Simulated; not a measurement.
# Pb2O7N2Br2, r2SCAN: a self-consistent calculation at fixed positions

Program: an electronic-structure code (development build), plane waves with its own PAW datasets. The cell is a known structure type with other elements put in, at an estimated volume, with no exact symmetry. It was generated, and needn't be a real material.

## Input

Lengths are in Å, energies in eV and positions fractional. Keys for the starting density, mixing and convergence are left out.

```yaml
crystal:
  lattice:
    - [-5.54424743, -0.01969104, 0.00637785]
    - [-0.00605505, -0.02329733, 5.25605681]
    - [0.0256441, 8.00976733, 2.59229272]
  atoms:
    - { symbol: Pb, position: [0.002068, 0.121757, 0.755667] }
    - { symbol: Pb, position: [0.997295, 0.876361, 0.240972] }
    - { symbol: O, position: [0.500723, 0.292097, 0.763064] }
    - { symbol: O, position: [0.501577, 0.056837, 0.236495] }
    - { symbol: O, position: [0.284355, 0.672394, 0.623018] }
    - { symbol: O, position: [0.709463, 0.303348, 0.373786] }
    - { symbol: O, position: [0.715968, 0.677348, 0.624769] }
    - { symbol: O, position: [0.285949, 0.302873, 0.377409] }
    - { symbol: "N", position: [0.503149, 0.547286, 0.680379] }
    - { symbol: "N", position: [0.502595, 0.231093, 0.321322] }
    - { symbol: Br, position: [0.750959, 0.76179, 0.999195] }
    - { symbol: Br, position: [0.25056, 0.762896, 0.996761] }
    - { symbol: O, position: [0.001802, 0.279287, 0.003347] }
kpoints:
  mp_grid: { grid: [3, 4, 3], shift: [0.5, 0.5, 0.0] }
magnetization:
  spin_polarized: false
scf:
  occupations: { method: gaussian, width: 0.0682 }
  lower_state_search: "off"
hamiltonian:
  pseudopotentials: { kind: paw }
  xc: r2scan
basis:
  ecutwfc: 500
```

## Result

- Free energy: -34161.4486 eV per cell, -2627.8037 eV per atom (its zero depends on the PAW datasets)
- Energy extrapolated to zero smearing: -34161.4400 eV per cell
- Valence electrons: 94
- k-points at the start of the run: 18
- Spin: not polarised

Electrons near each atom are the smooth valence density's integral over a sphere (radii in Å: Pb 1.40, O 0.95, N 1.02, Br 1.40). The spheres may overlap, only waves up to 11 Å⁻¹ are summed, and the values aren't ionic charges.

| Atom | Electrons |
|---|---|
| Pb 1 | 11.80 |
| Pb 2 | 11.82 |
| O 3 | 5.82 |
| O 4 | 5.81 |
| O 5 | 5.68 |
| O 6 | 5.79 |
| O 7 | 5.70 |
| O 8 | 5.69 |
| N 9 | 5.76 |
| N 10 | 5.87 |
| Br 11 | 6.06 |
| Br 12 | 6.06 |
| O 13 | 5.40 |

Long-wave Fourier components of the smooth valence density, as its integral over the cell times exp(-iG·r), in electrons:

| h k l | d, Å | Re | Im |
|---|---|---|---|
| 0 0 1 | 8.021 | -0.26 | 0.02 |
| 1 0 0 | 5.544 | 3.55 | 0.14 |
| 0 1 0 | 5.008 | 6.83 | -5.99 |
| 0 1 1 | 4.982 | 7.44 | -5.61 |
| 1 0 -1 | 4.576 | 11.8 | -0.01 |
| 1 0 1 | 4.546 | 12.6 | 0.13 |
| 0 0 2 | 4.011 | -19.4 | -0.37 |
| 0 1 -1 | 3.765 | 8.77 | 13.7 |
| 0 1 2 | 3.732 | 8.17 | 13.3 |
| 1 1 0 | 3.724 | 12.8 | 4.54 |
| 1 -1 0 | 3.708 | 13.4 | -4.27 |
| 1 -1 -1 | 3.706 | 12.8 | -4.16 |
| 1 1 1 | 3.705 | 13.3 | 3.74 |
| 1 0 -2 | 3.260 | 1.43 | 0.25 |

This state isn't known to be the ground state.
